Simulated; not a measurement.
# O4K2F2S2, LDA: a self-consistent calculation at fixed positions

Program: an electronic-structure code (development build), plane waves with its own PAW datasets. The cell is strained, with displaced atoms. It was generated, and needn't be a real material.

## Input

Lengths are in Å, energies in eV and positions fractional. Keys for the starting density, mixing and convergence are left out.

```yaml
crystal:
  lattice:
    - [6.957102, 0.030234, 0.002303]
    - [0.024593, 5.525291, 0.058332]
    - [-1.416045, 0.039541, 4.486889]
  atoms:
    - { symbol: O, position: [0.687171, 0.029163, 0.344905] }
    - { symbol: O, position: [0.296948, 0.553136, 0.662983] }
    - { symbol: O, position: [0.310197, 0.96797, 0.652314] }
    - { symbol: O, position: [0.681177, 0.454243, 0.332159] }
    - { symbol: K, position: [0.284753, 0.232474, 0.15672] }
    - { symbol: K, position: [0.713007, 0.737342, 0.851654] }
    - { symbol: F, position: [0.880314, 0.260551, 0.778483] }
    - { symbol: F, position: [0.097183, 0.743637, 0.208377] }
    - { symbol: S, position: [0.84337, 0.268944, 0.434502] }
    - { symbol: S, position: [0.158028, 0.743956, 0.591579] }
kpoints:
  mp_grid: { grid: [3, 3, 4], shift: [0.5, 0.0, 0.0] }
magnetization:
  spin_polarized: false
scf:
  occupations: { method: gaussian, width: 0.1273 }
  lower_state_search: "off"
hamiltonian:
  pseudopotentials: { kind: paw }
  xc: lda
basis:
  ecutwfc: 420
```

## Result

- Free energy: -8540.4205 eV per cell, -854.0421 eV per atom (its zero depends on the PAW datasets)
- Energy extrapolated to zero smearing: -8540.4205 eV per cell
- Valence electrons: 68
- k-points at the start of the run: 19
- Spin: not polarised

Electrons near each atom are the smooth valence density's integral over a sphere (radii in Å: O 0.95, K 1.40, F 0.96, S 1.32). The spheres may overlap, only waves up to 11 Å⁻¹ are summed, and the values aren't ionic charges.

| Atom | Electrons |
|---|---|
| O 1 | 5.61 |
| O 2 | 6.00 |
| O 3 | 5.70 |
| O 4 | 5.86 |
| K 5 | 7.82 |
| K 6 | 7.83 |
| F 7 | 6.82 |
| F 8 | 6.72 |
| S 9 | 7.70 |
| S 10 | 7.85 |

Long-wave Fourier components of the smooth valence density, as its integral over the cell times exp(-iG·r), in electrons:

| h k l | d, Å | Re | Im |
|---|---|---|---|
| 1 0 0 | 6.635 | 3.70 | 0.40 |
| 0 1 0 | 5.524 | -0.67 | 0.47 |
| 0 0 1 | 4.487 | -7.88 | 0.23 |
| 1 0 -1 | 4.378 | -0.62 | -0.25 |
| 1 1 0 | 4.276 | 4.67 | -0.78 |
| 1 -1 0 | 4.215 | -7.09 | -2.02 |
| 0 1 1 | 3.519 | -5.42 | -0.15 |
| 1 -1 -1 | 3.449 | 22.4 | 0.70 |
| 0 1 -1 | 3.448 | 4.45 | 1.61 |
| 1 1 -1 | 3.413 | -21.1 | -1.16 |
| 2 0 0 | 3.317 | -23.4 | -0.95 |
| 1 0 1 | 3.286 | 2.96 | 0.56 |
| 2 0 -1 | 3.160 | 18.9 | 1.82 |
| 2 1 0 | 2.862 | 15.2 | 1.85 |

This state isn't known to be the ground state.
